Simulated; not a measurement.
# HoFe4, PBE: a self-consistent calculation at fixed positions

Program: an electronic-structure code (development build), plane waves with its own PAW datasets. The cell is a crystal's, with a point defect. It was generated, and needn't be a real material.

## Input

Lengths are in Å, energies in eV and positions fractional. Keys for the starting density, mixing and convergence are left out.

```yaml
crystal:
  lattice:
    - [2.529055, 4.528689, -0.058509]
    - [-2.108289, 4.28576, 0.041391]
    - [-0.084277, -0.008338, 4.065006]
  atoms:
    - { symbol: Ho, position: [0.026982, 0.985826, 0.038681] }
    - { symbol: Fe, position: [0.316832, 0.341353, 0.002343] }
    - { symbol: Fe, position: [0.681026, 0.67137, 0.99092] }
    - { symbol: Fe, position: [0.487117, 0.993736, 0.50256] }
    - { symbol: Fe, position: [0.065397, 0.454207, 0.458741] }
kpoints:
  mp_grid: { grid: [4, 5, 5], shift: [0.0, 0.0, 0.0] }
magnetization:
  spin_polarized: false
scf:
  occupations: { method: fermi_dirac }
  lower_state_search: "off"
hamiltonian:
  pseudopotentials: { kind: paw }
  xc: pbe
basis:
  ecutwfc: 420
```

## Result

- Free energy: -29235.3227 eV per cell, -5847.0645 eV per atom (its zero depends on the PAW datasets)
- Energy extrapolated to zero smearing: -29234.8813 eV per cell
- Valence electrons: 85
- k-points at the start of the run: 51
- Spin: not polarised

Electrons near each atom are the smooth valence density's integral over a sphere (radii in Å: Ho 1.40, Fe 1.40). The spheres may overlap, only waves up to 11 Å⁻¹ are summed, and the values aren't ionic charges.

| Atom | Electrons |
|---|---|
| Ho 1 | 19.09 |
| Fe 2 | 15.98 |
| Fe 3 | 15.75 |
| Fe 4 | 16.09 |
| Fe 5 | 16.20 |

Long-wave Fourier components of the smooth valence density, as its integral over the cell times exp(-iG·r), in electrons:

| h k l | d, Å | Re | Im |
|---|---|---|---|
| 1 1 0 | 4.390 | -25.7 | -0.79 |
| 1 0 0 | 4.266 | 4.03 | -9.32 |
| 0 0 1 | 4.062 | 16.0 | -6.52 |
| 0 1 0 | 3.929 | 3.03 | -1.26 |
| 1 0 -1 | 3.001 | 7.38 | 9.36 |
| 1 1 -1 | 2.983 | 21.4 | 0.23 |
| 1 1 1 | 2.981 | 22.9 | -1.39 |
| 1 0 1 | 2.886 | 2.35 | -3.17 |
| 0 1 1 | 2.875 | -0.59 | 3.84 |
| 0 1 -1 | 2.775 | 1.84 | 4.58 |
| 2 1 0 | 2.592 | 33.3 | 3.90 |
| 1 2 0 | 2.368 | 30.3 | -1.24 |
| 1 -1 0 | 2.309 | 12.7 | 3.86 |
| 2 1 -1 | 2.209 | 25.9 | -9.45 |

This state isn't known to be the ground state.
